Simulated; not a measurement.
# Lu2Ca4Cl2O6, r2SCAN: a self-consistent calculation at fixed positions

Program: an electronic-structure code (development build), plane waves with its own PAW datasets. The cell is a known structure type with other elements put in, at an estimated volume. It was generated, and needn't be a real material.

## Input

Lengths are in Å, energies in eV and positions fractional. Keys for the starting density, mixing and convergence are left out.

```yaml
crystal:
  lattice:
    - [3.820185, 0.0, 0.0]
    - [-1.910093, 3.308379, 0.0]
    - [0.0, 0.0, 18.326967]
  atoms:
    - { symbol: Lu, position: [0.66667, 0.33333, 0.75] }
    - { symbol: Lu, position: [0.33333, 0.66667, 0.25] }
    - { symbol: Ca, position: [0.33333, 0.66667, 0.60842] }
    - { symbol: Ca, position: [0.66667, 0.33333, 0.10842] }
    - { symbol: Ca, position: [0.33333, 0.66667, 0.89158] }
    - { symbol: Ca, position: [0.66667, 0.33333, 0.39158] }
    - { symbol: Cl, position: [0.0, 0.0, 0.5] }
    - { symbol: Cl, position: [0.0, 0.0, 0.0] }
    - { symbol: O, position: [0.66667, 0.33333, 0.6353] }
    - { symbol: O, position: [0.33333, 0.66667, 0.1353] }
    - { symbol: O, position: [0.66667, 0.33333, 0.8647] }
    - { symbol: O, position: [0.33333, 0.66667, 0.3647] }
    - { symbol: O, position: [0.33333, 0.66667, 0.75] }
    - { symbol: O, position: [0.66667, 0.33333, 0.25] }
kpoints:
  mp_grid: { grid: [5, 5, 1], shift: [0.0, 0.0, 0.5] }
magnetization:
  spin_polarized: false
scf:
  occupations: { method: fermi_dirac, width: 0.0445 }
  lower_state_search: "off"
hamiltonian:
  pseudopotentials: { kind: paw }
  xc: r2scan
basis:
  ecutwfc: 500
```

## Result

- Free energy: -42383.2803 eV per cell, -3027.3772 eV per atom (its zero depends on the PAW datasets)
- Energy extrapolated to zero smearing: -42383.2803 eV per cell
- Valence electrons: 140
- k-points at the start of the run: 5
- Spin: not polarised

Electrons near each atom are the smooth valence density's integral over a sphere (radii in Å: Lu 1.40, Ca 1.40, Cl 1.28, O 0.95). The spheres may overlap, only waves up to 11 Å⁻¹ are summed, and the values aren't ionic charges.

| Atom | Electrons |
|---|---|
| Lu 1 | 23.30 |
| Lu 2 | 23.30 |
| Ca 3 | 8.60 |
| Ca 4 | 8.60 |
| Ca 5 | 8.60 |
| Ca 6 | 8.60 |
| Cl 7 | 6.28 |
| Cl 8 | 6.28 |
| O 9 | 5.76 |
| O 10 | 5.76 |
| O 11 | 5.76 |
| O 12 | 5.76 |
| O 13 | 5.75 |
| O 14 | 5.75 |

Long-wave Fourier components of the smooth valence density, as its integral over the cell times exp(-iG·r), in electrons:

| h k l | d, Å | Re | Im |
|---|---|---|---|
| 0 0 2 | 9.164 | -41.4 | 0.00 |
| 0 0 4 | 4.582 | 14.2 | 0.00 |
| 1 0 0 | 3.308 | -37.2 | 0.00 |
| 0 1 0 | 3.308 | -37.2 | 0.00 |
| 1 -1 0 | 3.308 | -37.2 | 0.00 |
| 1 0 1 | 3.256 | -22.5 | 0.00 |
| 1 0 -1 | 3.256 | 22.5 | 0.00 |
| 0 1 1 | 3.256 | 22.5 | 0.00 |
| 0 1 -1 | 3.256 | -22.5 | 0.00 |
| 1 -1 1 | 3.256 | 22.5 | 0.00 |
| 1 -1 -1 | 3.256 | -22.5 | 0.00 |
| 0 1 2 | 3.112 | 28.8 | 0.00 |
| 0 1 -2 | 3.112 | 28.8 | 0.00 |
| 1 0 2 | 3.112 | 28.8 | 0.00 |

This state isn't known to be the ground state.
